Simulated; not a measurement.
# Ag8Be15W, a composed functional: a self-consistent calculation at fixed positions

Program: an electronic-structure code (development build), plane waves with its own PAW datasets. The cell is a crystal's, with a point defect. It was generated, and needn't be a real material.

## Input

Lengths are in Å, energies in eV and positions fractional. Keys for the starting density, mixing and convergence are left out.

```yaml
crystal:
  lattice:
    - [-3.254515, 3.246638, 6.570728]
    - [3.260089, -3.237997, 6.569194]
    - [3.272046, 3.257061, 0.003554]
  atoms:
    - { symbol: Ag, position: [0.994605, 0.001943, 0.002794] }
    - { symbol: Ag, position: [0.0057, 0.503028, 0.492437] }
    - { symbol: Ag, position: [0.498402, 0.00826, 0.496277] }
    - { symbol: Ag, position: [0.49849, 0.508336, 0.017911] }
    - { symbol: Ag, position: [0.130446, 0.124847, 0.50579] }
    - { symbol: Ag, position: [0.129672, 0.633879, 0.997531] }
    - { symbol: Ag, position: [0.613612, 0.12639, 0.990207] }
    - { symbol: Ag, position: [0.627168, 0.637592, 0.484702] }
    - { symbol: Be, position: [0.319328, 0.305817, 0.243794] }
    - { symbol: Be, position: [0.307097, 0.814984, 0.763055] }
    - { symbol: Be, position: [0.810743, 0.315829, 0.758428] }
    - { symbol: W, position: [0.810572, 0.815477, 0.245367] }
    - { symbol: Be, position: [0.066844, 0.314281, 0.992564] }
    - { symbol: Be, position: [0.066185, 0.805947, 0.477246] }
    - { symbol: Be, position: [0.554319, 0.316036, 0.499758] }
    - { symbol: Be, position: [0.55536, 0.830335, 0.99596] }
    - { symbol: Be, position: [0.316143, 0.319324, 0.740138] }
    - { symbol: Be, position: [0.322616, 0.809472, 0.235067] }
    - { symbol: Be, position: [0.808999, 0.308398, 0.239322] }
    - { symbol: Be, position: [0.810854, 0.808087, 0.738428] }
    - { symbol: Be, position: [0.299078, 0.059386, 0.012097] }
    - { symbol: Be, position: [0.300649, 0.572883, 0.53353] }
    - { symbol: Be, position: [0.808708, 0.065544, 0.49416] }
    - { symbol: Be, position: [0.811372, 0.562052, 0.002335] }
kpoints:
  mp_grid: { grid: [3, 3, 4], shift: [0.0, 0.0, 0.0] }
magnetization:
  spin_polarized: false
scf:
  occupations: { method: fermi_dirac }
hamiltonian:
  pseudopotentials: { kind: paw }
  xc: { exchange: { rpbe: 0.32, b88: 0.68 }, correlation: lyp }
basis:
  ecutwfc: 420
```

## Result

- Free energy: -72610.5452 eV per cell, -3025.4394 eV per atom (its zero depends on the PAW datasets)
- Energy extrapolated to zero smearing: -72610.4486 eV per cell
- Valence electrons: 196
- k-points at the start of the run: 19
- Spin: not polarised

Electrons near each atom are the smooth valence density's integral over a sphere (radii in Å: Ag 1.40, Be 1.31, W 1.40). The spheres may overlap, only waves up to 11 Å⁻¹ are summed, and the values aren't ionic charges.

| Atom | Electrons |
|---|---|
| Ag 1 | 18.32 |
| Ag 2 | 18.30 |
| Ag 3 | 18.34 |
| Ag 4 | 18.25 |
| Ag 5 | 18.23 |
| Ag 6 | 18.33 |
| Ag 7 | 18.32 |
| Ag 8 | 18.32 |
| Be 9 | 1.96 |
| Be 10 | 2.01 |
| Be 11 | 1.91 |
| W 12 | 12.95 |
| Be 13 | 1.94 |
| Be 14 | 2.20 |
| Be 15 | 1.96 |
| Be 16 | 2.20 |
| Be 17 | 2.01 |
| Be 18 | 2.02 |
| Be 19 | 1.92 |
| Be 20 | 2.36 |
| Be 21 | 2.03 |
| Be 22 | 2.02 |
| Be 23 | 2.12 |
| Be 24 | 2.13 |

Long-wave Fourier components of the smooth valence density, as its integral over the cell times exp(-iG·r), in electrons:

| h k l | d, Å | Re | Im |
|---|---|---|---|
| 1 0 0 | 7.533 | 2.42 | 8.02 |
| 0 1 0 | 7.531 | 6.10 | 11.8 |
| 1 1 0 | 6.570 | -9.23 | 8.97 |
| 0 0 1 | 4.617 | 0.56 | -12.2 |
| 1 -1 0 | 4.596 | 9.14 | -0.02 |
| 2 1 0 | 3.954 | -4.99 | -4.35 |
| 1 2 0 | 3.954 | -8.69 | -1.04 |
| 0 1 1 | 3.944 | 9.74 | 0.65 |
| 1 0 -1 | 3.941 | -9.80 | 1.70 |
| 1 0 1 | 3.931 | 8.36 | -1.00 |
| 0 1 -1 | 3.928 | -9.91 | 1.38 |
| 1 1 1 | 3.780 | 58.5 | 55.5 |
| 1 1 -1 | 3.775 | 50.9 | 45.3 |
| 2 0 0 | 3.767 | 46.1 | -46.2 |

This state isn't known to be the ground state.
